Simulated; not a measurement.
# Zn2Ca4N4, r2SCAN: a self-consistent calculation at fixed positions

Program: an electronic-structure code (development build), plane waves with its own PAW datasets. The cell is strained, with displaced atoms. It was generated, and needn't be a real material.

## Input

Lengths are in Å, energies in eV and positions fractional. Keys for the starting density, mixing and convergence are left out.

```yaml
crystal:
  lattice:
    - [0.063954, 7.085468, 0.058817]
    - [3.586157, 0.031977, 0.004109]
    - [1.80181, 1.735415, -6.20531]
  atoms:
    - { symbol: Zn, position: [0.030967, 0.986095, 0.96811] }
    - { symbol: Zn, position: [0.514442, 0.99749, 0.029381] }
    - { symbol: Ca, position: [0.168677, 0.375631, 0.341389] }
    - { symbol: Ca, position: [0.629791, 0.373428, 0.330182] }
    - { symbol: Ca, position: [0.32154, 0.628053, 0.661245] }
    - { symbol: Ca, position: [0.812596, 0.644684, 0.662593] }
    - { symbol: "N", position: [0.061178, 0.191319, 0.695377] }
    - { symbol: "N", position: [0.587653, 0.121536, 0.712774] }
    - { symbol: "N", position: [0.416456, 0.852148, 0.302007] }
    - { symbol: "N", position: [0.955877, 0.843537, 0.324594] }
kpoints:
  mp_grid: { grid: [3, 5, 3], shift: [0.0, 0.5, 0.0] }
magnetization:
  spin_polarized: false
scf:
  occupations: { method: fermi_dirac }
  lower_state_search: "off"
hamiltonian:
  pseudopotentials: { kind: paw }
  xc: r2scan
basis:
  ecutwfc: 500
```

## Result

- Free energy: -15483.1009 eV per cell, -1548.3101 eV per atom (its zero depends on the PAW datasets)
- Energy extrapolated to zero smearing: -15483.0982 eV per cell
- Valence electrons: 84
- k-points at the start of the run: 23
- Spin: not polarised

Electrons near each atom are the smooth valence density's integral over a sphere (radii in Å: Zn 1.40, Ca 1.40, N 1.02). The spheres may overlap, only waves up to 11 Å⁻¹ are summed, and the values aren't ionic charges.

| Atom | Electrons |
|---|---|
| Zn 1 | 11.79 |
| Zn 2 | 12.08 |
| Ca 3 | 8.82 |
| Ca 4 | 8.63 |
| Ca 5 | 8.66 |
| Ca 6 | 8.79 |
| N 7 | 4.96 |
| N 8 | 4.77 |
| N 9 | 5.05 |
| N 10 | 4.72 |

Long-wave Fourier components of the smooth valence density, as the integral over the cell of the density times exp(-iG·r), in electrons:

| h k l | d, Å | Re | Im |
|---|---|---|---|
| 1 0 0 | 6.843 | -1.36 | -2.54 |
| 0 0 1 | 6.221 | -2.82 | 0.42 |
| 1 0 1 | 5.343 | -2.94 | 5.13 |
| 1 0 -1 | 4.105 | 1.35 | -4.63 |
| 0 1 0 | 3.447 | 9.79 | 1.55 |
| 0 1 1 | 3.444 | 19.9 | 0.51 |
| 2 0 0 | 3.422 | 15.1 | -8.04 |
| 2 0 1 | 3.392 | 13.2 | -8.63 |
| 1 1 1 | 3.192 | 1.10 | 0.01 |
| 1 0 2 | 3.156 | 3.90 | 5.13 |
| 1 -1 0 | 3.149 | 0.21 | -0.25 |
| 0 0 2 | 3.111 | -6.51 | 1.34 |
| 1 1 0 | 3.014 | -0.27 | 1.06 |
| 1 -1 -1 | 2.972 | 0.77 | -4.45 |

This state isn't known to be the ground state.
